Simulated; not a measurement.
# Cl4F2, r2SCAN: a self-consistent calculation at fixed positions

Program: an electronic-structure code (development build), plane waves with its own PAW datasets. The cell is a known structure type with other elements put in, then strained and with its atoms displaced. It was generated, and needn't be a real material.

## Input

Lengths are in Å, energies in eV and positions fractional. Keys for the starting density, mixing and convergence are left out.

```yaml
crystal:
  lattice:
    - [3.870887, -0.054371, 0.019028]
    - [-0.054371, 3.740899, -0.002902]
    - [0.033316, -0.005082, 6.791676]
  atoms:
    - { symbol: Cl, position: [0.260974, 0.24248, 0.197466] }
    - { symbol: Cl, position: [0.743226, 0.739714, 0.795635] }
    - { symbol: Cl, position: [0.278691, 0.238549, 0.640793] }
    - { symbol: Cl, position: [0.751877, 0.752909, 0.352979] }
    - { symbol: F, position: [0.73937, 0.236883, 0.005924] }
    - { symbol: F, position: [0.248886, 0.771172, 0.010967] }
kpoints:
  mp_grid: { grid: [5, 5, 3], shift: [0.0, 0.0, 0.5] }
magnetization:
  spin_polarized: false
scf:
  occupations: { method: fermi_dirac }
  lower_state_search: "off"
hamiltonian:
  pseudopotentials: { kind: paw }
  xc: r2scan
basis:
  ecutwfc: 500
```

## Result

- Free energy: -5944.0522 eV per cell, -990.6754 eV per atom (its zero depends on the PAW datasets)
- Energy extrapolated to zero smearing: -5943.9127 eV per cell
- Valence electrons: 42
- k-points at the start of the run: 38
- Spin: not polarised

Electrons near each atom are the smooth valence density's integral over a sphere (radii in Å: Cl 1.28, F 0.96). The spheres may overlap, only waves up to 11 Å⁻¹ are summed, and the values aren't ionic charges.

| Atom | Electrons |
|---|---|
| Cl 1 | 5.78 |
| Cl 2 | 5.78 |
| Cl 3 | 5.91 |
| Cl 4 | 5.93 |
| F 5 | 6.53 |
| F 6 | 6.54 |

Long-wave Fourier components of the smooth valence density, as its integral over the cell times exp(-iG·r), in electrons:

| h k l | d, Å | Re | Im |
|---|---|---|---|
| 0 0 1 | 6.791 | 9.47 | -0.75 |
| 1 0 0 | 3.869 | -1.59 | 0.12 |
| 0 1 0 | 3.740 | 1.58 | 0.02 |
| 0 0 2 | 3.396 | 3.21 | -1.53 |
| 1 0 1 | 3.376 | -1.33 | -0.54 |
| 1 0 -1 | 3.348 | 1.26 | 0.41 |
| 0 1 -1 | 3.278 | 1.86 | 0.23 |
| 0 1 1 | 3.274 | 0.05 | -0.37 |
| 1 -1 0 | 2.728 | 1.25 | -1.74 |
| 1 1 0 | 2.651 | -1.11 | 0.27 |
| 1 0 2 | 2.565 | -8.18 | 0.19 |
| 1 0 -2 | 2.540 | 8.05 | -0.80 |
| 1 -1 1 | 2.539 | -11.1 | 0.18 |
| 1 -1 -1 | 2.525 | -11.5 | -0.72 |

This state isn't known to be the ground state.
